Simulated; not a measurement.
# N, PBE: a self-consistent calculation at fixed positions

Program: an electronic-structure code (development build), plane waves with its own PAW datasets. The system is an isolated atom, molecule or cluster in a periodic box.

## Input

Lengths are in Å, energies in eV and positions fractional. Keys for the starting density, mixing and convergence are left out.

```yaml
crystal:
  lattice:
    - [6.368535, 0.0, 0.0]
    - [0.0, 8.707838, 0.0]
    - [0.0, 0.0, 9.49107]
  atoms:
    - { symbol: "N", position: [0.735035, 0.878653, 0.716283] }
kpoints:
  mp_grid: { grid: [1, 1, 1], shift: [0.0, 0.0, 0.0] }
magnetization:
  spin_polarized: false
scf:
  occupations: { method: fermi_dirac }
  lower_state_search: "off"
hamiltonian:
  pseudopotentials: { kind: paw }
  xc: pbe
basis:
  ecutwfc: 420
```

## Result

- Free energy: -376.0202 eV per cell, -376.0202 eV per atom (its zero depends on the PAW datasets)
- Energy extrapolated to zero smearing: -375.8122 eV per cell
- Valence electrons: 5
- k-points at the start of the run: 1
- Spin: not polarised

Electrons near each atom are the smooth valence density's integral over a sphere (radii in Å: N 1.02). The spheres may overlap, only waves up to 11 Å⁻¹ are summed, and the values aren't ionic charges.

| Atom | Electrons |
|---|---|
| N 1 | 3.99 |

Long-wave Fourier components of the smooth valence density, as its integral over the cell times exp(-iG·r), in electrons:

| h k l | d, Å | Re | Im |
|---|---|---|---|
| 0 0 1 | 9.491 | -1.00 | 4.64 |
| 0 1 0 | 8.708 | 3.40 | 3.25 |
| 0 1 1 | 6.416 | -3.70 | 2.51 |
| 0 1 -1 | 6.416 | 2.34 | -3.81 |
| 1 0 0 | 6.369 | -0.42 | 4.44 |
| 1 0 1 | 5.288 | -4.05 | -1.28 |
| 1 0 -1 | 5.288 | 4.22 | -0.50 |
| 1 1 0 | 5.141 | -3.18 | 2.76 |
| 1 -1 0 | 5.141 | 2.61 | 3.30 |
| 0 0 2 | 4.745 | -3.72 | -1.68 |
| 1 1 1 | 4.520 | -1.93 | -3.51 |
| 1 1 -1 | 4.520 | 3.20 | 2.41 |
| 1 -1 1 | 4.520 | -3.60 | 1.77 |
| 1 -1 -1 | 4.520 | 2.55 | -3.09 |

This state isn't known to be the ground state.
